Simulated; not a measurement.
# As4Sm2Al6, PBE +U: a self-consistent calculation at fixed positions

Program: an electronic-structure code (development build), plane waves with its own PAW datasets. The cell is a known structure type with other elements put in, at an estimated volume. It was generated, and needn't be a real material.

## Input

Lengths are in Å, energies in eV and positions fractional. Keys for the starting density, mixing and convergence are left out.

```yaml
crystal:
  lattice:
    - [2.81564828, 4.87684412, 4.36899636]
    - [-2.81564828, 4.87684412, 0.0]
    - [2.81564828, 4.87684412, -4.36899636]
  atoms:
    - { symbol: As, position: [0.16665, 0.3334, 0.16665] }
    - { symbol: As, position: [0.66665, 0.3334, 0.66665] }
    - { symbol: As, position: [0.3333, 0.6667, 0.3333] }
    - { symbol: As, position: [0.8333, 0.6667, 0.8333] }
    - { symbol: Sm, position: [0.0, 0.0, 0.0], spin: 5.0 }
    - { symbol: Sm, position: [0.5, 0.0, 0.5], spin: -5.0 }
    - { symbol: Al, position: [0.0, 0.5, 0.5] }
    - { symbol: Al, position: [0.5, 0.5, 0.0] }
    - { symbol: Al, position: [0.0, 0.0, 0.5] }
    - { symbol: Al, position: [0.5, 0.0, 0.0] }
    - { symbol: Al, position: [0.25, 0.5, 0.75] }
    - { symbol: Al, position: [0.75, 0.5, 0.25] }
kpoints:
  mp_grid: { grid: [3, 4, 3], shift: [0.5, 0.0, 0.5] }
magnetization:
  spin_polarized: true
scf:
  occupations: { method: fermi_dirac }
hamiltonian:
  pseudopotentials: { kind: paw }
  xc: pbe
  hubbard:
    projectors: all-electron-ortho-atomic
    sites: [{ species: Sm, l: f, u_eff: 5.1 }]
basis:
  ecutwfc: 420
```

## Result

- Free energy: -39141.0569 eV per cell, -3261.7547 eV per atom (its zero depends on the PAW datasets)
- Energy extrapolated to zero smearing: -39140.9552 eV per cell
- Valence electrons: 110
- k-points at the start of the run: 19 (the crystal's symmetry wasn't imposed)
- Spin: collinear
- Total spin moment of the cell: about 0.0 μB

Electrons near each atom are the smooth valence density's integral over a sphere (radii in Å: As 1.40, Sm 1.40, Al 1.40). The spheres may overlap, only waves up to 11 Å⁻¹ are summed, and the values aren't ionic charges. The spin moments are the program's own, from other spheres that don't overlap.

| Atom | Electrons | Spin moment, μB |
|---|---|---|
| As 1 | 14.16 | 0.00 |
| As 2 | 14.16 | 0.00 |
| As 3 | 14.16 | 0.00 |
| As 4 | 14.16 | 0.00 |
| Sm 5 | 13.81 | 5.84 |
| Sm 6 | 13.81 | -5.84 |
| Al 7 | 2.09 | 0.00 |
| Al 8 | 2.09 | 0.00 |
| Al 9 | 2.09 | 0.00 |
| Al 10 | 2.09 | 0.00 |
| Al 11 | 2.09 | 0.00 |
| Al 12 | 2.09 | 0.00 |

Long-wave Fourier components of the smooth valence density, as its integral over the cell times exp(-iG·r), in electrons:

| h k l | d, Å | Re | Im |
|---|---|---|---|
| 0 1 0 | 4.877 | -3.97 | 0.01 |
| 1 0 1 | 4.877 | -3.98 | -0.01 |
| 1 1 1 | 4.877 | -3.96 | 0.00 |
| 1 0 -1 | 4.369 | 63.8 | 0.00 |
| 0 0 2 | 3.254 | -0.89 | -0.01 |
| 1 1 -1 | 3.254 | -0.90 | 0.01 |
| 1 -1 -1 | 3.254 | -0.90 | -0.01 |
| 2 0 0 | 3.254 | -0.89 | -0.01 |
| 0 1 2 | 3.254 | -0.88 | 0.00 |
| 2 1 0 | 3.254 | -0.88 | 0.00 |
| 1 -1 1 | 2.816 | 54.3 | 0.02 |
| 1 2 1 | 2.816 | 54.3 | -0.01 |
| 2 1 2 | 2.816 | 54.3 | 0.01 |
| 0 2 0 | 2.438 | -2.92 | 0.01 |

This state isn't known to be the ground state. An open f shell has many self-consistent states, and a run often ends in a higher one.
